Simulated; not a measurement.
# Si15, PBE: a self-consistent calculation at fixed positions

Program: an electronic-structure code (development build), plane waves with its own PAW datasets. The cell is a known structure type with other elements put in, at an estimated volume. It was generated, and needn't be a real material.

## Input

Lengths are in Å, energies in eV and positions fractional. Keys for the starting density, mixing and convergence are left out.

```yaml
crystal:
  lattice:
    - [3.766737, 2.174728, 5.420762]
    - [-3.766737, 2.174728, 5.420762]
    - [0.0, -4.349457, 5.420762]
  atoms:
    - { symbol: Si, position: [0.5, 0.5, 0.5] }
    - { symbol: Si, position: [0.8039, 0.3161, 0.8039] }
    - { symbol: Si, position: [0.8039, 0.8039, 0.3161] }
    - { symbol: Si, position: [0.3161, 0.8039, 0.8039] }
    - { symbol: Si, position: [0.1961, 0.6839, 0.1961] }
    - { symbol: Si, position: [0.6839, 0.1961, 0.1961] }
    - { symbol: Si, position: [0.1961, 0.1961, 0.6839] }
    - { symbol: Si, position: [0.006, 0.3295, 0.006] }
    - { symbol: Si, position: [0.006, 0.006, 0.3295] }
    - { symbol: Si, position: [0.3295, 0.006, 0.006] }
    - { symbol: Si, position: [0.994, 0.6705, 0.994] }
    - { symbol: Si, position: [0.6705, 0.994, 0.994] }
    - { symbol: Si, position: [0.994, 0.994, 0.6705] }
    - { symbol: Si, position: [0.6192, 0.6192, 0.6192] }
    - { symbol: Si, position: [0.3808, 0.3808, 0.3808] }
kpoints:
  mp_grid: { grid: [3, 3, 3], shift: [0.0, 0.0, 0.0] }
magnetization:
  spin_polarized: false
scf:
  occupations: { method: fermi_dirac }
  lower_state_search: "off"
hamiltonian:
  pseudopotentials: { kind: paw }
  xc: pbe
basis:
  ecutwfc: 420
```

## Result

- Free energy: -9521.9810 eV per cell, -634.7987 eV per atom (its zero depends on the PAW datasets)
- Energy extrapolated to zero smearing: -9521.8615 eV per cell
- Valence electrons: 60
- k-points at the start of the run: 6
- Spin: not polarised

Electrons near each atom are the smooth valence density's integral over a sphere (radii in Å: Si 1.40). The spheres may overlap, only waves up to 11 Å⁻¹ are summed, and the values aren't ionic charges.

| Atom | Electrons |
|---|---|
| Si 1 | 3.93 |
| Si 2 | 3.90 |
| Si 3 | 3.90 |
| Si 4 | 3.90 |
| Si 5 | 3.90 |
| Si 6 | 3.90 |
| Si 7 | 3.90 |
| Si 8 | 3.72 |
| Si 9 | 3.72 |
| Si 10 | 3.72 |
| Si 11 | 3.72 |
| Si 12 | 3.72 |
| Si 13 | 3.72 |
| Si 14 | 4.36 |
| Si 15 | 4.36 |

Long-wave Fourier components of the smooth valence density, as its integral over the cell times exp(-iG·r), in electrons:

| h k l | d, Å | Re | Im |
|---|---|---|---|
| 1 0 0 | 6.055 | 3.11 | 0.00 |
| 0 0 1 | 6.055 | 3.11 | 0.00 |
| 0 1 0 | 6.055 | 3.11 | 0.00 |
| 1 1 1 | 5.421 | 6.21 | 0.00 |
| 0 1 1 | 5.089 | 6.34 | 0.00 |
| 1 0 1 | 5.089 | 6.34 | 0.00 |
| 1 1 0 | 5.089 | 6.34 | 0.00 |
| 1 0 -1 | 3.767 | 2.27 | 0.00 |
| 1 -1 0 | 3.767 | 2.27 | 0.00 |
| 0 1 -1 | 3.767 | 2.27 | 0.00 |
| 2 1 1 | 3.450 | -6.99 | 0.00 |
| 1 2 1 | 3.450 | -6.99 | 0.00 |
| 1 1 2 | 3.450 | -6.99 | 0.00 |
| 1 -1 1 | 3.198 | -9.41 | 0.00 |

This state isn't known to be the ground state.
